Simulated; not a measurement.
# Au2Cl6Cs2, r2SCAN: a self-consistent calculation at fixed positions

Program: an electronic-structure code (development build), plane waves with its own PAW datasets. The cell is a known structure type with other elements put in, at an estimated volume. It was generated, and needn't be a real material.

## Input

Lengths are in Å, energies in eV and positions fractional. Keys for the starting density, mixing and convergence are left out.

```yaml
crystal:
  lattice:
    - [0.0, 7.415003, 0.0]
    - [7.415003, 0.0, 0.0]
    - [3.707501, 3.707501, -5.411771]
  atoms:
    - { symbol: Au, position: [0.0, 0.0, 0.0] }
    - { symbol: Au, position: [0.5, 0.5, 0.0] }
    - { symbol: Cl, position: [0.2258, 0.2258, 0.0] }
    - { symbol: Cl, position: [0.2258, 0.7742, 0.0] }
    - { symbol: Cl, position: [0.7742, 0.7742, 0.0] }
    - { symbol: Cl, position: [0.7742, 0.2258, 0.0] }
    - { symbol: Cl, position: [0.7139, 0.7139, 0.5722] }
    - { symbol: Cl, position: [0.2861, 0.2861, 0.4278] }
    - { symbol: Cs, position: [0.75, 0.25, 0.5] }
    - { symbol: Cs, position: [0.25, 0.75, 0.5] }
kpoints:
  mp_grid: { grid: [3, 3, 4], shift: [0.0, 0.0, 0.0] }
magnetization:
  spin_polarized: false
scf:
  occupations: { method: fermi_dirac }
  lower_state_search: "off"
hamiltonian:
  pseudopotentials: { kind: paw }
  xc: r2scan
basis:
  ecutwfc: 500
```

## Result

- Free energy: -44212.6722 eV per cell, -4421.2672 eV per atom (its zero depends on the PAW datasets)
- Energy extrapolated to zero smearing: -44212.6675 eV per cell
- Valence electrons: 98
- k-points at the start of the run: 14
- Spin: not polarised

Electrons near each atom are the smooth valence density's integral over a sphere (radii in Å: Au 1.40, Cl 1.28, Cs 1.40). The spheres may overlap, only waves up to 11 Å⁻¹ are summed, and the values aren't ionic charges.

| Atom | Electrons |
|---|---|
| Au 1 | 17.87 |
| Au 2 | 17.83 |
| Cl 3 | 6.22 |
| Cl 4 | 6.22 |
| Cl 5 | 6.22 |
| Cl 6 | 6.22 |
| Cl 7 | 6.27 |
| Cl 8 | 6.27 |
| Cs 9 | 6.67 |
| Cs 10 | 6.67 |

Long-wave Fourier components of the smooth valence density, as its integral over the cell times exp(-iG·r), in electrons:

| h k l | d, Å | Re | Im |
|---|---|---|---|
| 0 1 0 | 6.117 | 0.84 | 0.00 |
| 0 1 1 | 6.117 | 0.84 | 0.00 |
| 1 0 0 | 6.117 | 0.84 | 0.00 |
| 1 0 1 | 6.117 | 0.84 | 0.00 |
| 0 0 1 | 5.412 | 32.4 | 0.00 |
| 1 -1 0 | 5.243 | 31.6 | 0.00 |
| 1 1 1 | 5.243 | 31.6 | 0.00 |
| 1 1 2 | 3.766 | 28.2 | 0.00 |
| 1 -1 -1 | 3.766 | 28.2 | 0.00 |
| 1 1 0 | 3.766 | 28.2 | 0.00 |
| 1 -1 1 | 3.766 | 28.2 | 0.00 |
| 0 2 1 | 3.708 | 27.5 | 0.00 |
| 2 0 1 | 3.708 | 27.5 | 0.00 |
| 0 1 2 | 3.244 | 7.15 | 0.00 |

This state isn't known to be the ground state.
